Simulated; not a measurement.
# MgK2H4, HSE06: a self-consistent calculation at fixed positions

Program: an electronic-structure code (development build), plane waves with its own PAW datasets. The cell is strained, with displaced atoms. It was generated, and needn't be a real material.

## Input

Lengths are in Å, energies in eV and positions fractional. Keys for the starting density, mixing and convergence are left out.

```yaml
crystal:
  lattice:
    - [0.216906, 4.062498, 0.076902]
    - [4.064668, 0.216906, -0.001882]
    - [2.143957, 2.010214, -6.855682]
  atoms:
    - { symbol: Mg, position: [0.995517, 0.000914, 0.008463] }
    - { symbol: K, position: [0.34702, 0.293656, 0.294419] }
    - { symbol: K, position: [0.617579, 0.658935, 0.702866] }
    - { symbol: H, position: [0.151547, 0.146994, 0.699389] }
    - { symbol: H, position: [0.863161, 0.849772, 0.296281] }
    - { symbol: H, position: [0.476776, 0.002225, 0.003353] }
    - { symbol: H, position: [0.979039, 0.523882, 0.004003] }
kpoints:
  mp_grid: { grid: [3, 3, 2], shift: [0, 0, 0] }
magnetization:
  spin_polarized: false
scf:
  occupations: { method: fermi_dirac }
hamiltonian:
  pseudopotentials: { kind: paw }
  xc: hse06
basis:
  ecutwfc: 420
```

## Result

The hybrid ran on the mesh above. Its free energy and density were then corrected to a 5×5×3 mesh, by adding the change that a PBE run showed between the two meshes.

- Free energy: -5066.7547 eV per cell, -723.8221 eV per atom (its zero depends on the PAW datasets)
- Valence electrons: 32
- k-points at the start of the run: 10
- Spin: not polarised

Electrons near each atom are the smooth valence density's integral over a sphere (radii in Å: Mg 1.40, K 1.40, H 0.66). The spheres may overlap, only waves up to 11 Å⁻¹ are summed, and the values aren't ionic charges.

| Atom | Electrons |
|---|---|
| Mg 1 | 8.95 |
| K 2 | 7.85 |
| K 3 | 7.84 |
| H 4 | 0.63 |
| H 5 | 0.64 |
| H 6 | 0.66 |
| H 7 | 0.66 |

Long-wave Fourier components of the smooth valence density, as its integral over the cell times exp(-iG·r), in electrons:

| h k l | d, Å | Re | Im |
|---|---|---|---|
| 0 0 1 | 6.889 | 6.14 | -0.57 |
| 1 0 0 | 3.920 | 0.97 | -0.77 |
| 0 1 1 | 3.887 | -0.22 | -1.76 |
| 0 1 0 | 3.879 | 4.00 | -0.66 |
| 1 0 1 | 3.840 | 2.42 | -1.04 |
| 0 0 2 | 3.445 | -1.86 | -1.10 |
| 1 0 -1 | 3.093 | 14.9 | 1.63 |
| 0 1 2 | 3.042 | 14.0 | 0.69 |
| 0 1 -1 | 3.031 | 15.5 | 1.89 |
| 1 1 1 | 3.026 | 16.9 | 2.37 |
| 1 0 2 | 2.979 | 15.0 | 0.67 |
| 1 1 0 | 2.797 | 1.04 | -0.92 |
| 1 1 2 | 2.745 | 3.35 | -0.98 |
| 1 -1 0 | 2.719 | 15.6 | -0.53 |

This state isn't known to be the ground state.
